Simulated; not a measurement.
# Rh4Ge4, a composed functional: a self-consistent calculation at fixed positions

Program: an electronic-structure code (development build), plane waves with its own PAW datasets. The cell matches entry 9008941 of the Crystallography Open Database, at 0.978 times its volume per atom.

## Input

Lengths are in Å, energies in eV and positions fractional. Keys for the starting density, mixing and convergence are left out.

```yaml
crystal:
  lattice:
    - [6.43291, 0.0, 0.0]
    - [0.0, 5.658578, 0.0]
    - [0.0, 0.0, 3.226382]
  atoms:
    - { symbol: Rh, position: [0.202, 0.007, 0.25] }
    - { symbol: Rh, position: [0.798, 0.993, 0.75] }
    - { symbol: Rh, position: [0.702, 0.493, 0.75] }
    - { symbol: Rh, position: [0.298, 0.507, 0.25] }
    - { symbol: Ge, position: [0.564, 0.191, 0.25] }
    - { symbol: Ge, position: [0.436, 0.809, 0.75] }
    - { symbol: Ge, position: [0.064, 0.309, 0.75] }
    - { symbol: Ge, position: [0.936, 0.691, 0.25] }
kpoints:
  mp_grid: { grid: [2, 2, 4], shift: [0, 0, 0] }
magnetization:
  spin_polarized: false
scf:
  occupations: { method: fermi_dirac, width: 0.0791 }
hamiltonian:
  pseudopotentials: { kind: paw }
  xc:
    exchange: pbe
    correlation: pbe
    exx: { coeff: 0.217, omega: 0.141 }
basis:
  ecutwfc: 420
```

## Result

The hybrid ran on the mesh above. Its free energy and density were then corrected to a 3×3×6 mesh, by adding the change that a PBE run showed between the two meshes.

- Free energy: -42806.4064 eV per cell, -5350.8008 eV per atom (its zero depends on the PAW datasets)
- Valence electrons: 124
- k-points at the start of the run: 12
- Spin: not polarised

Electrons near each atom are the smooth valence density's integral over a sphere (radii in Å: Rh 1.40, Ge 1.40). The spheres may overlap, only waves up to 11 Å⁻¹ are summed, and the values aren't ionic charges.

| Atom | Electrons |
|---|---|
| Rh 1 | 16.62 |
| Rh 2 | 16.62 |
| Rh 3 | 16.62 |
| Rh 4 | 16.62 |
| Ge 5 | 13.33 |
| Ge 6 | 13.33 |
| Ge 7 | 13.33 |
| Ge 8 | 13.33 |

Long-wave Fourier components of the smooth valence density, as its integral over the cell times exp(-iG·r), in electrons:

| h k l | d, Å | Re | Im |
|---|---|---|---|
| 1 1 0 | 4.249 | 0.77 | 0.00 |
| 1 -1 0 | 4.249 | 0.77 | 0.00 |
| 2 0 0 | 3.216 | -9.74 | 0.00 |
| 1 0 1 | 2.884 | -24.8 | 0.00 |
| 1 0 -1 | 2.884 | 24.8 | 0.00 |
| 0 2 0 | 2.829 | 13.2 | 0.00 |
| 2 1 0 | 2.796 | -25.7 | 0.00 |
| 2 -1 0 | 2.796 | 25.7 | 0.00 |
| 1 2 0 | 2.590 | 6.18 | 0.00 |
| 1 -2 0 | 2.590 | -6.18 | 0.00 |
| 1 1 1 | 2.570 | 29.5 | 0.00 |
| 1 1 -1 | 2.570 | -29.5 | 0.00 |
| 1 -1 1 | 2.570 | -29.5 | 0.00 |
| 1 -1 -1 | 2.570 | 29.5 | 0.00 |

This state isn't known to be the ground state.
